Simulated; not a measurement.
# Cl2Si2Al, PBE: a self-consistent calculation at fixed positions

Program: an electronic-structure code (development build), plane waves with its own PAW datasets. The cell is a crystal's, with a point defect. It was generated, and needn't be a real material.

## Input

Lengths are in Å, energies in eV and positions fractional. Keys for the starting density, mixing and convergence are left out.

```yaml
crystal:
  lattice:
    - [-0.024348, 0.035333, 4.094813]
    - [4.234479, -2.819895, 1.996798]
    - [4.36771, 2.98174, -2.048013]
  atoms:
    - { symbol: Cl, position: [0.508643, 0.701922, 0.716698] }
    - { symbol: Cl, position: [0.502199, 0.288885, 0.286456] }
    - { symbol: Si, position: [0.805889, 0.711675, 0.282872] }
    - { symbol: Al, position: [0.2096, 0.302201, 0.694554] }
    - { symbol: Si, position: [0.000202, 0.005763, 0.00205] }
kpoints:
  mp_grid: { grid: [5, 4, 4], shift: [0.5, 0.5, 0.5] }
magnetization:
  spin_polarized: false
scf:
  occupations: { method: fermi_dirac }
  lower_state_search: "off"
hamiltonian:
  pseudopotentials: { kind: paw }
  xc: pbe
basis:
  ecutwfc: 420
```

## Result

- Free energy: -3967.6084 eV per cell, -793.5217 eV per atom (its zero depends on the PAW datasets)
- Energy extrapolated to zero smearing: -3967.5832 eV per cell
- Valence electrons: 25
- k-points at the start of the run: 40
- Spin: not polarised

Electrons near each atom are the smooth valence density's integral over a sphere (radii in Å: Cl 1.28, Si 1.40, Al 1.40). The spheres may overlap, only waves up to 11 Å⁻¹ are summed, and the values aren't ionic charges.

| Atom | Electrons |
|---|---|
| Cl 1 | 6.15 |
| Cl 2 | 6.15 |
| Si 3 | 2.97 |
| Al 4 | 1.88 |
| Si 5 | 2.95 |

Long-wave Fourier components of the smooth valence density, as its integral over the cell times exp(-iG·r), in electrons:

| h k l | d, Å | Re | Im |
|---|---|---|---|
| 0 0 1 | 4.914 | -0.96 | -0.89 |
| 0 1 0 | 4.745 | -1.55 | 0.69 |
| 0 1 1 | 4.299 | -3.29 | -0.17 |
| 1 0 -1 | 3.714 | 1.23 | 0.28 |
| 1 1 0 | 3.679 | 1.34 | 0.17 |
| 1 0 0 | 3.379 | -6.23 | 0.88 |
| 1 1 -1 | 3.324 | -6.34 | -0.76 |
| 0 1 -1 | 2.917 | 6.51 | 0.04 |
| 1 1 1 | 2.672 | 6.20 | 0.33 |
| 1 0 -2 | 2.670 | 6.08 | -0.52 |
| 1 -1 -1 | 2.642 | 5.98 | 0.16 |
| 0 1 2 | 2.611 | 4.18 | -0.44 |
| 1 2 0 | 2.590 | 5.58 | -0.34 |
| 0 2 1 | 2.535 | 4.11 | 0.51 |

This state isn't known to be the ground state.
